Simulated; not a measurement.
# O8YCu4Ba2, PBE +U: a self-consistent calculation at fixed positions

Program: an electronic-structure code (development build), plane waves with its own PAW datasets. The cell is strained, with displaced atoms. It was generated, and needn't be a real material.

## Input

Lengths are in Å, energies in eV and positions fractional. Keys for the starting density, mixing and convergence are left out.

```yaml
crystal:
  lattice:
    - [-3.912467, -0.001937, 0.001526]
    - [-0.001952, -3.939085, 0.00321]
    - [-0.00443, 1.958258, 13.829709]
  atoms:
    - { symbol: O, position: [0.978252, 0.140975, 0.292073], spin: 0.0 }
    - { symbol: O, position: [0.016267, 0.861774, 0.712539], spin: 0.0 }
    - { symbol: O, position: [0.986237, 0.726605, 0.438269], spin: 0.0 }
    - { symbol: O, position: [0.999604, 0.297796, 0.564758], spin: 0.0 }
    - { symbol: "Y", position: [0.489809, 0.503412, 0.997991], spin: 0.0 }
    - { symbol: Cu, position: [0.000917, 0.058566, 0.124512], spin: 1.0 }
    - { symbol: Cu, position: [0.01121, 0.932284, 0.873684], spin: -1.0 }
    - { symbol: O, position: [0.512954, 0.068064, 0.102455], spin: 0.0 }
    - { symbol: O, position: [0.479793, 0.95162, 0.892738], spin: 0.0 }
    - { symbol: Ba, position: [0.492802, 0.622827, 0.269988], spin: 0.0 }
    - { symbol: Ba, position: [0.499263, 0.378136, 0.73186], spin: 0.0 }
    - { symbol: O, position: [0.996627, 0.559458, 0.107756], spin: 0.0 }
    - { symbol: O, position: [0.991901, 0.447985, 0.895452], spin: 0.0 }
    - { symbol: Cu, position: [0.012266, 0.209623, 0.428954], spin: 1.0 }
    - { symbol: Cu, position: [0.987966, 0.774023, 0.577225], spin: -1.0 }
kpoints:
  mp_grid: { grid: [5, 5, 2], shift: [0.0, 0.0, 0.5] }
magnetization:
  spin_polarized: true
scf:
  occupations: { method: fermi_dirac }
hamiltonian:
  pseudopotentials: { kind: paw }
  xc: pbe
  hubbard:
    projectors: all-electron-ortho-atomic
    sites:
      - { species: Cu, l: d, u_eff: 3.72 }
      - { species: O, l: p, u_eff: 1.33 }
basis:
  ecutwfc: 420
```

## Result

- Free energy: -46785.5669 eV per cell, -3119.0378 eV per atom (its zero depends on the PAW datasets)
- Energy extrapolated to zero smearing: -46785.5196 eV per cell
- Valence electrons: 155
- k-points at the start of the run: 25
- Spin: collinear
- Total spin moment of the cell: about -1.1 μB

Electrons near each atom are the smooth valence density's integral over a sphere (radii in Å: O 0.95, Y 1.40, Cu 1.40, Ba 1.40). The spheres may overlap, only waves up to 11 Å⁻¹ are summed, and the values aren't ionic charges. The spin moments are the program's own, from other spheres that don't overlap.

| Atom | Electrons | Spin moment, μB |
|---|---|---|
| O 1 | 5.61 | -0.01 |
| O 2 | 5.63 | -0.02 |
| O 3 | 5.60 | -0.01 |
| O 4 | 5.63 | -0.01 |
| Y 5 | 8.81 | 0.00 |
| Cu 6 | 18.97 | -0.07 |
| Cu 7 | 19.04 | -0.45 |
| O 8 | 5.66 | -0.02 |
| O 9 | 5.70 | -0.10 |
| Ba 10 | 7.37 | 0.00 |
| Ba 11 | 7.37 | 0.00 |
| O 12 | 5.66 | -0.02 |
| O 13 | 5.68 | -0.10 |
| Cu 14 | 19.15 | -0.10 |
| Cu 15 | 19.19 | -0.13 |

Long-wave Fourier components of the smooth valence density, as its integral over the cell times exp(-iG·r), in electrons:

| h k l | d, Å | Re | Im |
|---|---|---|---|
| 0 0 1 | 13.831 | 6.05 | 1.13 |
| 0 0 2 | 6.916 | 18.4 | -0.24 |
| 0 0 3 | 4.610 | -23.0 | -0.12 |
| 1 0 0 | 3.913 | 67.2 | -1.16 |
| 0 1 0 | 3.901 | 25.9 | 1.09 |
| 0 1 -1 | 3.899 | 29.1 | 1.01 |
| 1 0 1 | 3.765 | -21.6 | -1.06 |
| 1 0 -1 | 3.764 | -24.4 | -2.05 |
| 0 1 1 | 3.624 | -10.0 | -0.59 |
| 0 1 -2 | 3.620 | -10.8 | -2.30 |
| 0 0 4 | 3.458 | -37.6 | -0.34 |
| 1 0 2 | 3.406 | 21.1 | -1.03 |
| 1 0 -2 | 3.404 | 15.3 | 1.00 |
| 0 1 2 | 3.211 | 3.99 | 0.59 |

This state isn't known to be the ground state.
